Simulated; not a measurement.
# N2Li8H2, PBE: a self-consistent calculation at fixed positions

Program: an electronic-structure code (development build), plane waves with its own PAW datasets. The cell is strained, with displaced atoms. It was generated, and needn't be a real material.

## Input

Lengths are in Å, energies in eV and positions fractional. Keys for the starting density, mixing and convergence are left out.

```yaml
crystal:
  lattice:
    - [0.155713, 4.743557, 0.195115]
    - [4.935132, 0.155713, 0.096256]
    - [2.447944, 2.252041, -4.552589]
  atoms:
    - { symbol: "N", position: [0.878927, 0.632738, 0.761957] }
    - { symbol: "N", position: [0.114403, 0.379491, 0.253997] }
    - { symbol: Li, position: [0.826585, 0.977497, 0.430162] }
    - { symbol: Li, position: [0.477322, 0.743969, 0.94771] }
    - { symbol: Li, position: [0.228773, 0.597597, 0.415727] }
    - { symbol: Li, position: [0.090426, 0.340331, 0.9152] }
    - { symbol: Li, position: [0.146839, 0.028645, 0.565003] }
    - { symbol: Li, position: [0.54242, 0.278431, 0.06344] }
    - { symbol: Li, position: [0.775005, 0.398298, 0.562265] }
    - { symbol: Li, position: [0.92075, 0.676287, 0.051901] }
    - { symbol: H, position: [0.338609, 0.126926, 0.758461] }
    - { symbol: H, position: [0.630369, 0.881774, 0.257272] }
kpoints:
  mp_grid: { grid: [4, 4, 4], shift: [0.5, 0.5, 0.5] }
magnetization:
  spin_polarized: false
scf:
  occupations: { method: fermi_dirac }
  lower_state_search: "off"
hamiltonian:
  pseudopotentials: { kind: paw }
  xc: pbe
basis:
  ecutwfc: 420
```

## Result

- Free energy: -2441.1614 eV per cell, -203.4301 eV per atom (its zero depends on the PAW datasets)
- Energy extrapolated to zero smearing: -2441.1614 eV per cell
- Valence electrons: 36
- k-points at the start of the run: 32
- Spin: not polarised

Electrons near each atom are the smooth valence density's integral over a sphere (radii in Å: N 1.02, Li 1.40, H 0.66). The spheres may overlap, only waves up to 11 Å⁻¹ are summed, and the values aren't ionic charges.

| Atom | Electrons |
|---|---|
| N 1 | 4.86 |
| N 2 | 4.85 |
| Li 3 | 3.33 |
| Li 4 | 3.27 |
| Li 5 | 3.42 |
| Li 6 | 3.76 |
| Li 7 | 3.54 |
| Li 8 | 3.26 |
| Li 9 | 3.36 |
| Li 10 | 3.94 |
| H 11 | 0.65 |
| H 12 | 0.65 |

Long-wave Fourier components of the smooth valence density, as its integral over the cell times exp(-iG·r), in electrons:

| h k l | d, Å | Re | Im |
|---|---|---|---|
| 0 0 1 | 4.684 | 0.40 | -0.07 |
| 0 1 0 | 4.426 | -7.02 | 0.23 |
| 1 0 0 | 4.363 | 8.20 | 0.35 |
| 0 1 1 | 4.295 | -7.11 | 1.06 |
| 1 0 1 | 4.087 | -6.82 | 0.69 |
| 1 1 1 | 3.520 | -0.25 | -0.40 |
| 1 -1 0 | 3.309 | -0.52 | 0.33 |
| 1 1 0 | 2.938 | -7.64 | 0.23 |
| 1 -1 -1 | 2.745 | -7.67 | -1.49 |
| 1 0 -1 | 2.708 | -0.06 | -0.31 |
| 1 1 2 | 2.704 | 7.17 | -1.89 |
| 0 1 -1 | 2.682 | -0.21 | 0.48 |
| 1 -1 1 | 2.662 | 7.05 | 0.04 |
| 0 1 2 | 2.595 | 0.23 | -0.42 |

This state isn't known to be the ground state.
